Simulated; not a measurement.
# Ba4Zn2P4, r2SCAN: a self-consistent calculation at fixed positions

Program: an electronic-structure code (development build), plane waves with its own PAW datasets. The cell is a slab in vacuum. It was generated, and needn't be a real material.

## Input

Lengths are in Å, energies in eV and positions fractional. Keys for the starting density, mixing and convergence are left out.

```yaml
crystal:
  lattice:
    - [7.14093, 0.0, 0.0]
    - [0.012246, -6.399446, 0.0]
    - [0.0, 0.0, 20.60637237]
  atoms:
    - { symbol: Ba, position: [0.955342, 0.278158, 0.41249376] }
    - { symbol: Ba, position: [0.499901, 0.304574, 0.58750624] }
    - { symbol: Ba, position: [0.885237, 0.792455, 0.58570995] }
    - { symbol: Ba, position: [0.552645, 0.720113, 0.42002665] }
    - { symbol: Zn, position: [0.215895, 0.99379, 0.51467642] }
    - { symbol: Zn, position: [0.231305, 0.520255, 0.49868916] }
    - { symbol: P, position: [0.388997, 0.798499, 0.57343881] }
    - { symbol: P, position: [0.011675, 0.705384, 0.42502387] }
    - { symbol: P, position: [0.459887, 0.29667, 0.4353761] }
    - { symbol: P, position: [0.990265, 0.267342, 0.56888632] }
kpoints:
  mp_grid: { grid: [3, 3, 1], shift: [0.0, 0.5, 0.0] }
magnetization:
  spin_polarized: false
scf:
  occupations: { method: fermi_dirac, width: 0.0987 }
  lower_state_search: "off"
hamiltonian:
  pseudopotentials: { kind: paw }
  xc: r2scan
efield:
  axis: 3
  dipole_correction: true
basis:
  ecutwfc: 500
```

## Result

- Free energy: -33552.6211 eV per cell, -3355.2621 eV per atom (its zero depends on the PAW datasets)
- Energy extrapolated to zero smearing: -33552.6208 eV per cell
- Valence electrons: 84
- k-points at the start of the run: 5
- Spin: not polarised

Electrons near each atom are the smooth valence density's integral over a sphere (radii in Å: Ba 1.40, Zn 1.40, P 1.39). The spheres may overlap, only waves up to 11 Å⁻¹ are summed, and the values aren't ionic charges.

| Atom | Electrons |
|---|---|
| Ba 1 | 7.41 |
| Ba 2 | 7.37 |
| Ba 3 | 7.34 |
| Ba 4 | 7.40 |
| Zn 5 | 11.38 |
| Zn 6 | 11.32 |
| P 7 | 4.60 |
| P 8 | 4.42 |
| P 9 | 4.42 |
| P 10 | 4.33 |

Long-wave Fourier components of the smooth valence density, as the integral over the cell of the density times exp(-iG·r), in electrons:

| h k l | d, Å | Re | Im |
|---|---|---|---|
| 0 0 1 | 20.606 | -75.0 | 1.36 |
| 0 0 2 | 10.303 | 52.2 | -2.30 |
| 1 0 0 | 7.141 | 3.08 | -16.2 |
| 0 0 3 | 6.869 | -24.9 | 2.73 |
| 1 0 1 | 6.747 | -1.74 | 15.8 |
| 1 0 -1 | 6.747 | -4.16 | 18.0 |
| 0 1 0 | 6.399 | -4.82 | 1.73 |
| 0 1 1 | 6.112 | 4.10 | 1.77 |
| 0 1 -1 | 6.112 | 4.25 | -5.29 |
| 1 0 2 | 5.869 | 0.39 | -17.2 |
| 1 0 -2 | 5.869 | 4.94 | -20.1 |
| 0 1 2 | 5.436 | -2.47 | -4.36 |
| 0 1 -2 | 5.436 | -2.62 | 7.94 |
| 0 0 4 | 5.152 | 2.95 | -2.81 |

This state isn't known to be the ground state.
